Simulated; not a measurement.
# O7Li2Er2La, r2SCAN: a self-consistent calculation at fixed positions

Program: an electronic-structure code (development build), plane waves with its own PAW datasets. The cell is a slab in vacuum. It was generated, and needn't be a real material.

## Input

Lengths are in Å, energies in eV and positions fractional. Keys for the starting density, mixing and convergence are left out.

```yaml
crystal:
  lattice:
    - [10.257807, 0.0, 0.0]
    - [0.840907, -3.958693, 0.0]
    - [0.0, 0.0, 20.31471953]
  atoms:
    - { symbol: O, position: [0.469618, 0.25231, 0.49440078] }
    - { symbol: O, position: [0.642015, 0.676944, 0.57820494] }
    - { symbol: O, position: [0.052976, 0.466637, 0.5379634] }
    - { symbol: Li, position: [0.577648, 0.230247, 0.58158418] }
    - { symbol: Li, position: [0.532256, 0.755982, 0.48507736] }
    - { symbol: O, position: [0.873402, 0.072769, 0.55004887] }
    - { symbol: O, position: [0.83192, 0.580256, 0.45634933] }
    - { symbol: O, position: [0.244159, 0.86873, 0.51703195] }
    - { symbol: O, position: [0.206203, 0.400488, 0.41841582] }
    - { symbol: Er, position: [0.262936, 0.360049, 0.509527] }
    - { symbol: Er, position: [0.841942, 0.586076, 0.5566264] }
    - { symbol: La, position: [0.015625, 0.980642, 0.44131277] }
kpoints:
  mp_grid: { grid: [2, 5, 1], shift: [0.5, 0.5, 0.0] }
magnetization:
  spin_polarized: false
scf:
  occupations: { method: fermi_dirac }
  lower_state_search: standard
hamiltonian:
  pseudopotentials: { kind: paw }
  xc: r2scan
efield:
  axis: 3
  dipole_correction: true
  amplitude: -0.185
basis:
  ecutwfc: 500
```

## Result

- Free energy: -34855.0629 eV per cell, -2904.5886 eV per atom (its zero depends on the PAW datasets)
- Energy extrapolated to zero smearing: -34854.8229 eV per cell
- Valence electrons: 103
- k-points at the start of the run: 5
- Spin: not polarised

Electrons near each atom are the smooth valence density's integral over a sphere (radii in Å: O 0.95, Li 1.40, Er 1.40, La 1.40). The spheres may overlap, only waves up to 11 Å⁻¹ are summed, and the values aren't ionic charges.

| Atom | Electrons |
|---|---|
| O 1 | 5.59 |
| O 2 | 5.61 |
| O 3 | 5.60 |
| Li 4 | 2.80 |
| Li 5 | 2.74 |
| O 6 | 5.69 |
| O 7 | 5.58 |
| O 8 | 5.68 |
| O 9 | 5.61 |
| Er 10 | 20.69 |
| Er 11 | 20.57 |
| La 12 | 7.98 |

Long-wave Fourier components of the smooth valence density, as its integral over the cell times exp(-iG·r), in electrons:

| h k l | d, Å | Re | Im |
|---|---|---|---|
| 0 0 1 | 20.315 | -97.3 | 8.18 |
| 0 0 2 | 10.157 | 81.4 | -15.3 |
| 1 0 0 | 10.034 | 19.0 | -3.13 |
| 1 0 1 | 8.996 | -27.1 | 3.50 |
| 1 0 -1 | 8.996 | -7.94 | 5.15 |
| 1 0 2 | 7.138 | 29.8 | -6.93 |
| 1 0 -2 | 7.138 | -3.09 | -8.40 |
| 0 0 3 | 6.772 | -59.3 | 20.5 |
| 1 0 3 | 5.613 | -26.2 | 13.2 |
| 1 0 -3 | 5.613 | 11.5 | 11.8 |
| 0 0 4 | 5.079 | 35.9 | -23.2 |
| 2 0 0 | 5.017 | -20.1 | 15.5 |
| 2 0 1 | 4.871 | 15.5 | -18.1 |
| 2 0 -1 | 4.871 | 23.1 | -12.7 |

This state isn't known to be the ground state.
